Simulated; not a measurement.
# NaScSe2, r2SCAN: a self-consistent calculation at fixed positions

Program: an electronic-structure code (development build), plane waves with its own PAW datasets. The cell matches entry 7062019 of the Crystallography Open Database, at 0.985 times its volume per atom.

## Input

Lengths are in Å, energies in eV and positions fractional. Keys for the starting density, mixing and convergence are left out.

```yaml
crystal:
  lattice:
    - [1.94939486, 1.12548691, 6.86689772]
    - [-1.94939486, 1.12548691, 6.86689772]
    - [0.0, -2.25096387, 6.86689772]
  atoms:
    - { symbol: Na, position: [0.0, 0.0, 0.0] }
    - { symbol: Sc, position: [0.5, 0.5, 0.5] }
    - { symbol: Se, position: [0.23958, 0.23958, 0.23958] }
    - { symbol: Se, position: [0.76042, 0.76042, 0.76042] }
kpoints:
  mp_grid: { grid: [5, 5, 5], shift: [0.0, 0.0, 0.0] }
magnetization:
  spin_polarized: false
scf:
  occupations: { method: cold, width: 0.0171 }
  lower_state_search: "off"
hamiltonian:
  pseudopotentials: { kind: paw }
  xc: r2scan
basis:
  ecutwfc: 500
```

## Result

- Free energy: -14592.8324 eV per cell, -3648.2081 eV per atom (its zero depends on the PAW datasets)
- Energy extrapolated to zero smearing: -14592.8324 eV per cell
- Valence electrons: 52
- k-points at the start of the run: 19
- Spin: not polarised

Electrons near each atom are the smooth valence density's integral over a sphere (radii in Å: Na 1.40, Sc 1.40, Se 1.40). The spheres may overlap, only waves up to 11 Å⁻¹ are summed, and the values aren't ionic charges.

| Atom | Electrons |
|---|---|
| Na 1 | 8.23 |
| Sc 2 | 9.48 |
| Se 3 | 15.20 |
| Se 4 | 15.20 |

Long-wave Fourier components of the smooth valence density, as its integral over the cell times exp(-iG·r), in electrons:

| h k l | d, Å | Re | Im |
|---|---|---|---|
| 1 1 1 | 6.867 | -7.05 | 0.00 |
| 2 2 2 | 3.433 | -8.07 | 0.00 |
| 0 0 1 | 3.332 | 1.69 | 0.00 |
| 0 1 0 | 3.332 | 1.69 | 0.00 |
| 1 0 0 | 3.332 | 1.69 | 0.00 |
| 0 1 1 | 3.208 | -9.28 | 0.00 |
| 1 1 0 | 3.208 | -9.28 | 0.00 |
| 1 0 1 | 3.208 | -9.28 | 0.00 |
| 1 1 2 | 2.824 | 32.7 | 0.00 |
| 1 2 1 | 2.824 | 32.7 | 0.00 |
| 2 1 1 | 2.824 | 32.7 | 0.00 |
| 1 2 2 | 2.611 | 7.14 | 0.00 |
| 2 1 2 | 2.611 | 7.14 | 0.00 |
| 2 2 1 | 2.611 | 7.14 | 0.00 |

This state isn't known to be the ground state.
